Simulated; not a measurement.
# Bi3Ba2, r2SCAN0: a self-consistent calculation at fixed positions

Program: an electronic-structure code (development build), plane waves with its own PAW datasets. The cell matches entry 4311686 of the Crystallography Open Database, at 0.990 times its volume per atom.

## Input

Lengths are in Å, energies in eV and positions fractional. Keys for the starting density, mixing and convergence are left out.

```yaml
crystal:
  lattice:
    - [-2.40148, 3.981535, 4.974801]
    - [4.80296, 0.0, 0.0]
    - [2.40148, 3.981535, -4.974801]
  atoms:
    - { symbol: Bi, position: [0.0, 0.0, 0.0] }
    - { symbol: Bi, position: [0.7032, 0.5, 0.7032] }
    - { symbol: Bi, position: [0.2968, 0.5, 0.2968] }
    - { symbol: Ba, position: [0.7245, 0.2245, 0.2755] }
    - { symbol: Ba, position: [0.2755, 0.7755, 0.7245] }
kpoints:
  mp_grid: { grid: [2, 3, 2], shift: [0, 0, 0] }
magnetization:
  spin_polarized: false
scf:
  occupations: { method: fermi_dirac, width: 0.0219 }
hamiltonian:
  pseudopotentials: { kind: paw }
  xc: r2scan0
basis:
  ecutwfc: 500
```

## Result

The hybrid ran on the mesh above. Its free energy and density were then corrected to a 3×4×3 mesh, by adding the change that an r2SCAN run showed between the two meshes.

- Free energy: -49159.9715 eV per cell, -9831.9943 eV per atom (its zero depends on the PAW datasets)
- Valence electrons: 65
- k-points at the start of the run: 6
- Spin: not polarised

Electrons near each atom are the smooth valence density's integral over a sphere (radii in Å: Bi 1.40, Ba 1.40). The spheres may overlap, only waves up to 11 Å⁻¹ are summed, and the values aren't ionic charges.

| Atom | Electrons |
|---|---|
| Bi 1 | 12.81 |
| Bi 2 | 12.93 |
| Bi 3 | 12.93 |
| Ba 4 | 7.34 |
| Ba 5 | 7.34 |

Long-wave Fourier components of the smooth valence density, as its integral over the cell times exp(-iG·r), in electrons:

| h k l | d, Å | Re | Im |
|---|---|---|---|
| 0 0 1 | 6.217 | 2.97 | 0.00 |
| 1 0 0 | 6.217 | 2.97 | 0.00 |
| 1 0 -1 | 4.975 | 22.8 | 0.00 |
| 0 1 0 | 4.325 | -9.09 | 0.00 |
| 1 -1 -1 | 4.325 | -9.10 | 0.00 |
| 0 1 1 | 4.113 | 6.00 | 0.00 |
| 1 -1 0 | 4.113 | 6.00 | 0.00 |
| 1 0 1 | 3.982 | 3.34 | 0.00 |
| 0 1 -1 | 3.170 | 20.2 | 0.00 |
| 1 1 0 | 3.170 | 20.2 | 0.00 |
| 1 -1 -2 | 3.170 | 20.2 | 0.00 |
| 2 -1 -1 | 3.170 | 20.2 | 0.00 |
| 0 0 2 | 3.108 | -12.4 | 0.00 |
| 2 0 0 | 3.108 | -12.4 | 0.00 |

This state isn't known to be the ground state.
